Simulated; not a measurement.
# BiAgRb2Cl6, HSE06: a self-consistent calculation at fixed positions

Program: an electronic-structure code (development build), plane waves with its own PAW datasets. The cell is a known structure type with other elements put in, then strained and with its atoms displaced. It was generated, and needn't be a real material.

## Input

Lengths are in Å, energies in eV and positions fractional. Keys for the starting density, mixing and convergence are left out.

```yaml
crystal:
  lattice:
    - [0.021386, 5.626307, 5.541943]
    - [5.409266, 0.013546, 5.549783]
    - [5.514191, 5.739072, -0.091379]
  atoms:
    - { symbol: Bi, position: [0.995739, 0.004149, 0.998084] }
    - { symbol: Ag, position: [0.504952, 0.497612, 0.49613] }
    - { symbol: Rb, position: [0.759118, 0.749335, 0.748608] }
    - { symbol: Rb, position: [0.257141, 0.238633, 0.254066] }
    - { symbol: Cl, position: [0.747966, 0.750673, 0.250183] }
    - { symbol: Cl, position: [0.25453, 0.241229, 0.754651] }
    - { symbol: Cl, position: [0.252887, 0.755768, 0.743923] }
    - { symbol: Cl, position: [0.738251, 0.254214, 0.249475] }
    - { symbol: Cl, position: [0.75709, 0.252517, 0.752297] }
    - { symbol: Cl, position: [0.248238, 0.750772, 0.248036] }
kpoints:
  mp_grid: { grid: [2, 2, 2], shift: [0, 0, 0] }
magnetization:
  spin_polarized: false
scf:
  occupations: { method: fermi_dirac }
hamiltonian:
  pseudopotentials: { kind: paw }
  xc: hse06
basis:
  ecutwfc: 420
```

## Result

The hybrid ran on the mesh above. Its free energy and density were then corrected to a 3×3×3 mesh, by adding the change that a PBE run showed between the two meshes.

- Free energy: -33027.9254 eV per cell, -3302.7925 eV per atom (its zero depends on the PAW datasets)
- Valence electrons: 94
- k-points at the start of the run: 8
- Spin: not polarised

Electrons near each atom are the smooth valence density's integral over a sphere (radii in Å: Bi 1.40, Ag 1.40, Rb 1.40, Cl 1.28). The spheres may overlap, only waves up to 11 Å⁻¹ are summed, and the values aren't ionic charges.

| Atom | Electrons |
|---|---|
| Bi 1 | 12.45 |
| Ag 2 | 17.81 |
| Rb 3 | 7.41 |
| Rb 4 | 7.42 |
| Cl 5 | 6.20 |
| Cl 6 | 6.19 |
| Cl 7 | 6.20 |
| Cl 8 | 6.21 |
| Cl 9 | 6.19 |
| Cl 10 | 6.19 |

Long-wave Fourier components of the smooth valence density, as its integral over the cell times exp(-iG·r), in electrons:

| h k l | d, Å | Re | Im |
|---|---|---|---|
| 0 0 1 | 6.551 | -4.79 | -0.30 |
| 1 1 1 | 6.410 | -4.08 | 0.00 |
| 0 1 0 | 6.387 | -3.84 | -0.52 |
| 1 0 0 | 6.379 | -5.07 | 0.81 |
| 1 0 1 | 5.674 | 26.6 | 1.68 |
| 1 1 0 | 5.590 | 26.5 | -0.65 |
| 0 1 1 | 5.449 | 26.3 | 0.20 |
| 0 1 -1 | 4.017 | 26.1 | -0.81 |
| 1 1 2 | 3.975 | 26.0 | 0.18 |
| 2 1 1 | 3.948 | 25.8 | 0.16 |
| 1 0 -1 | 3.932 | 25.8 | -1.43 |
| 1 -1 0 | 3.887 | 25.6 | -1.95 |
| 1 2 1 | 3.874 | 25.6 | -0.10 |
| 1 0 2 | 3.447 | -4.68 | 0.19 |

This state isn't known to be the ground state.
